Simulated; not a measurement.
# O3AlSe4, r2SCAN: a self-consistent calculation at fixed positions

Program: an electronic-structure code (development build), plane waves with its own PAW datasets. The cell is a known structure type with other elements put in, at an estimated volume. It was generated, and needn't be a real material.

## Input

Lengths are in Å, energies in eV and positions fractional. Keys for the starting density, mixing and convergence are left out.

```yaml
crystal:
  lattice:
    - [3.600349, 0.0, 0.0]
    - [0.0, 3.627392, 0.0]
    - [0.0, 0.0, 9.810818]
  atoms:
    - { symbol: O, position: [0.5, 0.0, 0.0] }
    - { symbol: O, position: [0.0, 0.0, 0.29923] }
    - { symbol: O, position: [0.0, 0.0, 0.70077] }
    - { symbol: Al, position: [0.5, 0.5, 0.5] }
    - { symbol: Se, position: [0.0, 0.5, 0.1077] }
    - { symbol: Se, position: [0.0, 0.5, 0.8923] }
    - { symbol: Se, position: [0.5, 0.5, 0.2214] }
    - { symbol: Se, position: [0.5, 0.5, 0.7786] }
kpoints:
  mp_grid: { grid: [5, 5, 2], shift: [0.5, 0.0, 0.0] }
magnetization:
  spin_polarized: false
scf:
  occupations: { method: gaussian, width: 0.2139 }
  lower_state_search: "off"
hamiltonian:
  pseudopotentials: { kind: paw }
  xc: r2scan
total_charge: -2
basis:
  ecutwfc: 500
```

## Result

- Free energy: -24120.6547 eV per cell, -3015.0818 eV per atom (its zero depends on the PAW datasets)
- Energy extrapolated to zero smearing: -24120.6012 eV per cell
- Valence electrons: 87
- k-points at the start of the run: 18
- Spin: not polarised

Electrons near each atom are the smooth valence density's integral over a sphere (radii in Å: O 0.95, Al 1.40, Se 1.40). The spheres may overlap, only waves up to 11 Å⁻¹ are summed, and the values aren't ionic charges.

| Atom | Electrons |
|---|---|
| O 1 | 5.53 |
| O 2 | 5.50 |
| O 3 | 5.50 |
| Al 4 | 1.71 |
| Se 5 | 16.02 |
| Se 6 | 16.02 |
| Se 7 | 15.67 |
| Se 8 | 15.67 |

Long-wave Fourier components of the smooth valence density, as its integral over the cell times exp(-iG·r), in electrons:

| h k l | d, Å | Re | Im |
|---|---|---|---|
| 0 0 1 | 9.811 | 29.1 | 0.00 |
| 0 0 2 | 4.905 | -21.5 | 0.00 |
| 0 1 0 | 3.627 | -33.7 | 0.00 |
| 1 0 0 | 3.600 | 4.09 | 0.00 |
| 0 1 1 | 3.402 | -19.6 | 0.00 |
| 0 1 -1 | 3.402 | -19.6 | 0.00 |
| 1 0 1 | 3.380 | 6.84 | 0.00 |
| 1 0 -1 | 3.380 | 6.84 | 0.00 |
| 0 0 3 | 3.270 | -9.99 | 0.00 |
| 0 1 2 | 2.917 | 12.2 | 0.00 |
| 0 1 -2 | 2.917 | 12.2 | 0.00 |
| 1 0 2 | 2.902 | 12.7 | 0.00 |
| 1 0 -2 | 2.902 | 12.7 | 0.00 |
| 1 1 0 | 2.555 | 4.22 | 0.00 |

This state isn't known to be the ground state.
